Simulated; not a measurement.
# Se4Tl8, r2SCAN with spin-orbit coupling: a self-consistent calculation at fixed positions

Program: an electronic-structure code (development build), plane waves with its own PAW datasets. The cell is a known structure type with other elements put in, then strained and with its atoms displaced. It was generated, and needn't be a real material.

## Input

Lengths are in Å, energies in eV and positions fractional. Keys for the starting density, mixing and convergence are left out.

```yaml
crystal:
  lattice:
    - [7.655393, 0.006108, 0.021433]
    - [0.003789, 4.749643, 0.076796]
    - [0.024915, 0.143905, 9.177889]
  atoms:
    - { symbol: Se, position: [0.301941, 0.265395, 0.088547] }
    - { symbol: Se, position: [0.17019, 0.735474, 0.625981] }
    - { symbol: Se, position: [0.811233, 0.220653, 0.392559] }
    - { symbol: Se, position: [0.683114, 0.762198, 0.883798] }
    - { symbol: Tl, position: [0.692163, 0.261245, 0.096073] }
    - { symbol: Tl, position: [0.83686, 0.70489, 0.585519] }
    - { symbol: Tl, position: [0.184318, 0.264708, 0.419409] }
    - { symbol: Tl, position: [0.331926, 0.740477, 0.937414] }
    - { symbol: Tl, position: [0.512761, 0.210654, 0.670298] }
    - { symbol: Tl, position: [0.004276, 0.70583, 0.162907] }
    - { symbol: Tl, position: [0.004654, 0.223911, 0.80767] }
    - { symbol: Tl, position: [0.508599, 0.743069, 0.312265] }
kpoints:
  mp_grid: { grid: [3, 4, 2], shift: [0.5, 0.5, 0.0] }
magnetization:
  noncollinear: true
  spin_orbit: true
scf:
  occupations: { method: fermi_dirac, width: 0.0243 }
hamiltonian:
  pseudopotentials: { kind: paw_fr }
  xc: r2scan
basis:
  ecutwfc: 500
```

## Result

- Free energy: -113306.8878 eV per cell, -9442.2406 eV per atom (its zero depends on the PAW datasets)
- Energy extrapolated to zero smearing: -113306.8852 eV per cell
- Valence electrons: 168
- k-points at the start of the run: 12
- Spin: spinor wavefunctions, with every site's spin moment under 0.01 μB

Electrons near each atom are the smooth valence density's integral over a sphere (radii in Å: Se 1.40, Tl 1.40). The spheres may overlap, only waves up to 11 Å⁻¹ are summed, and the values aren't ionic charges.

| Atom | Electrons |
|---|---|
| Se 1 | 15.02 |
| Se 2 | 15.03 |
| Se 3 | 14.98 |
| Se 4 | 14.98 |
| Tl 5 | 11.28 |
| Tl 6 | 11.36 |
| Tl 7 | 11.27 |
| Tl 8 | 11.38 |
| Tl 9 | 11.18 |
| Tl 10 | 11.20 |
| Tl 11 | 11.20 |
| Tl 12 | 11.17 |

Long-wave Fourier components of the smooth valence density, as its integral over the cell times exp(-iG·r), in electrons:

| h k l | d, Å | Re | Im |
|---|---|---|---|
| 0 0 1 | 9.174 | 2.02 | 1.98 |
| 1 0 0 | 7.655 | 2.79 | 1.19 |
| 1 0 1 | 5.894 | -14.3 | -1.54 |
| 1 0 -1 | 5.862 | -16.3 | -6.22 |
| 0 1 0 | 4.748 | -3.05 | -0.08 |
| 0 0 2 | 4.587 | 6.58 | -4.95 |
| 0 1 1 | 4.272 | -19.4 | 7.19 |
| 0 1 -1 | 4.163 | 17.1 | -1.05 |
| 1 1 0 | 4.037 | -3.66 | 3.37 |
| 1 -1 0 | 4.032 | -3.46 | 4.43 |
| 1 0 2 | 3.944 | -19.3 | -9.75 |
| 1 0 -2 | 3.925 | 16.8 | -0.02 |
| 2 0 0 | 3.828 | -20.7 | -3.83 |
| 1 1 1 | 3.737 | -8.02 | -4.55 |

This state isn't known to be the ground state.
